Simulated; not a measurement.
# Bi2Fe2I2, PBE: a self-consistent calculation at fixed positions

Program: an electronic-structure code (development build), plane waves with its own PAW datasets. The cell is a known structure type with other elements put in, then strained and with its atoms displaced. It was generated, and needn't be a real material.

## Input

Lengths are in Å, energies in eV and positions fractional. Keys for the starting density, mixing and convergence are left out.

```yaml
crystal:
  lattice:
    - [4.179668, 0.109607, 0.084874]
    - [0.109607, 4.10107, -0.12145]
    - [0.149619, -0.214097, 7.541967]
  atoms:
    - { symbol: Bi, position: [0.991879, 0.52377, 0.143565] }
    - { symbol: Bi, position: [0.5, 0.98269, 0.858481] }
    - { symbol: Fe, position: [0.008239, 0.009383, 0.99737] }
    - { symbol: Fe, position: [0.51739, 0.500884, 0.007102] }
    - { symbol: I, position: [0.000525, 0.506764, 0.650276] }
    - { symbol: I, position: [0.492803, 0.975402, 0.335366] }
kpoints:
  mp_grid: { grid: [4, 5, 3], shift: [0.0, 0.0, 0.0] }
magnetization:
  spin_polarized: false
scf:
  occupations: { method: fermi_dirac }
  lower_state_search: "off"
hamiltonian:
  pseudopotentials: { kind: paw }
  xc: pbe
basis:
  ecutwfc: 420
```

## Result

- Free energy: -48772.0161 eV per cell, -8128.6694 eV per atom (its zero depends on the PAW datasets)
- Energy extrapolated to zero smearing: -48771.9078 eV per cell
- Valence electrons: 96
- k-points at the start of the run: 31
- Spin: not polarised

Electrons near each atom are the smooth valence density's integral over a sphere (radii in Å: Bi 1.40, Fe 1.40, I 1.40). The spheres may overlap, only waves up to 11 Å⁻¹ are summed, and the values aren't ionic charges.

| Atom | Electrons |
|---|---|
| Bi 1 | 13.44 |
| Bi 2 | 13.40 |
| Fe 3 | 16.58 |
| Fe 4 | 16.57 |
| I 5 | 15.07 |
| I 6 | 15.08 |

Long-wave Fourier components of the smooth valence density, as its integral over the cell times exp(-iG·r), in electrons:

| h k l | d, Å | Re | Im |
|---|---|---|---|
| 0 0 1 | 7.527 | 29.8 | -1.28 |
| 1 0 0 | 4.173 | 0.09 | 0.69 |
| 0 1 0 | 4.091 | -0.13 | 4.39 |
| 0 0 2 | 3.764 | 12.1 | -1.53 |
| 1 0 1 | 3.717 | -0.92 | 6.90 |
| 0 1 -1 | 3.688 | -0.39 | 3.66 |
| 1 0 -1 | 3.585 | -0.95 | -4.25 |
| 0 1 1 | 3.508 | 2.47 | -4.41 |
| 1 1 0 | 3.005 | -12.7 | -4.24 |
| 0 1 -2 | 2.856 | -0.74 | -35.2 |
| 1 0 2 | 2.856 | 2.36 | -30.1 |
| 1 -1 0 | 2.845 | -11.6 | -1.08 |
| 1 1 -1 | 2.803 | 24.0 | -1.92 |
| 1 1 1 | 2.778 | 22.3 | -1.77 |

This state isn't known to be the ground state.
